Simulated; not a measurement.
# Ga4Sn2Cl4Br4, r2SCAN: a self-consistent calculation at fixed positions

Program: an electronic-structure code (development build), plane waves with its own PAW datasets. The cell is a known structure type with other elements put in, at an estimated volume. It was generated, and needn't be a real material.

## Input

Lengths are in Å, energies in eV and positions fractional. Keys for the starting density, mixing and convergence are left out.

```yaml
crystal:
  lattice:
    - [0.0, 6.807836, 0.0]
    - [7.63884, -3.403918, 0.0]
    - [0.0, 0.0, -6.824757]
  atoms:
    - { symbol: Ga, position: [0.3672, 0.7344, 0.0] }
    - { symbol: Ga, position: [0.1328, 0.2656, 0.5] }
    - { symbol: Ga, position: [0.6328, 0.2656, 0.0] }
    - { symbol: Ga, position: [0.8672, 0.7344, 0.5] }
    - { symbol: Sn, position: [0.0, 0.0, 0.0] }
    - { symbol: Sn, position: [0.5, 0.0, 0.5] }
    - { symbol: Cl, position: [0.221, 0.0, 0.779] }
    - { symbol: Cl, position: [0.279, 0.0, 0.279] }
    - { symbol: Cl, position: [0.779, 0.0, 0.221] }
    - { symbol: Cl, position: [0.721, 0.0, 0.721] }
    - { symbol: Br, position: [0.1555, 0.311, 0.0] }
    - { symbol: Br, position: [0.3445, 0.689, 0.5] }
    - { symbol: Br, position: [0.8445, 0.689, 0.0] }
    - { symbol: Br, position: [0.6555, 0.311, 0.5] }
kpoints:
  mp_grid: { grid: [3, 3, 3], shift: [0.0, 0.0, 0.0] }
magnetization:
  spin_polarized: false
scf:
  occupations: { method: fermi_dirac }
  lower_state_search: "off"
hamiltonian:
  pseudopotentials: { kind: paw }
  xc: r2scan
basis:
  ecutwfc: 500
```

## Result

- Free energy: -42741.1648 eV per cell, -3052.9403 eV per atom (its zero depends on the PAW datasets)
- Energy extrapolated to zero smearing: -42741.0965 eV per cell
- Valence electrons: 136
- k-points at the start of the run: 8
- Spin: not polarised

Electrons near each atom are the smooth valence density's integral over a sphere (radii in Å: Ga 1.40, Sn 1.40, Cl 1.28, Br 1.40). The spheres may overlap, only waves up to 11 Å⁻¹ are summed, and the values aren't ionic charges.

| Atom | Electrons |
|---|---|
| Ga 1 | 11.48 |
| Ga 2 | 11.48 |
| Ga 3 | 11.48 |
| Ga 4 | 11.48 |
| Sn 5 | 13.08 |
| Sn 6 | 13.08 |
| Cl 7 | 6.51 |
| Cl 8 | 6.51 |
| Cl 9 | 6.51 |
| Cl 10 | 6.51 |
| Br 11 | 6.23 |
| Br 12 | 6.23 |
| Br 13 | 6.23 |
| Br 14 | 6.23 |

Long-wave Fourier components of the smooth valence density, as its integral over the cell times exp(-iG·r), in electrons:

| h k l | d, Å | Re | Im |
|---|---|---|---|
| 0 1 0 | 7.639 | 36.3 | 0.00 |
| 1 0 1 | 4.596 | 3.96 | 0.00 |
| 1 0 -1 | 4.596 | 3.96 | 0.00 |
| 1 -1 1 | 4.596 | 3.96 | 0.00 |
| 1 -1 -1 | 4.596 | 3.96 | 0.00 |
| 0 2 0 | 3.819 | -13.6 | 0.00 |
| 1 1 1 | 3.501 | 35.6 | 0.00 |
| 1 1 -1 | 3.501 | 35.6 | 0.00 |
| 1 -2 1 | 3.501 | 35.6 | 0.00 |
| 1 -2 -1 | 3.501 | 35.6 | 0.00 |
| 0 0 2 | 3.412 | 55.2 | 0.00 |
| 2 -1 0 | 3.404 | 55.1 | 0.00 |
| 0 1 2 | 3.116 | -5.18 | 0.00 |
| 0 1 -2 | 3.116 | -5.18 | 0.00 |

This state isn't known to be the ground state.
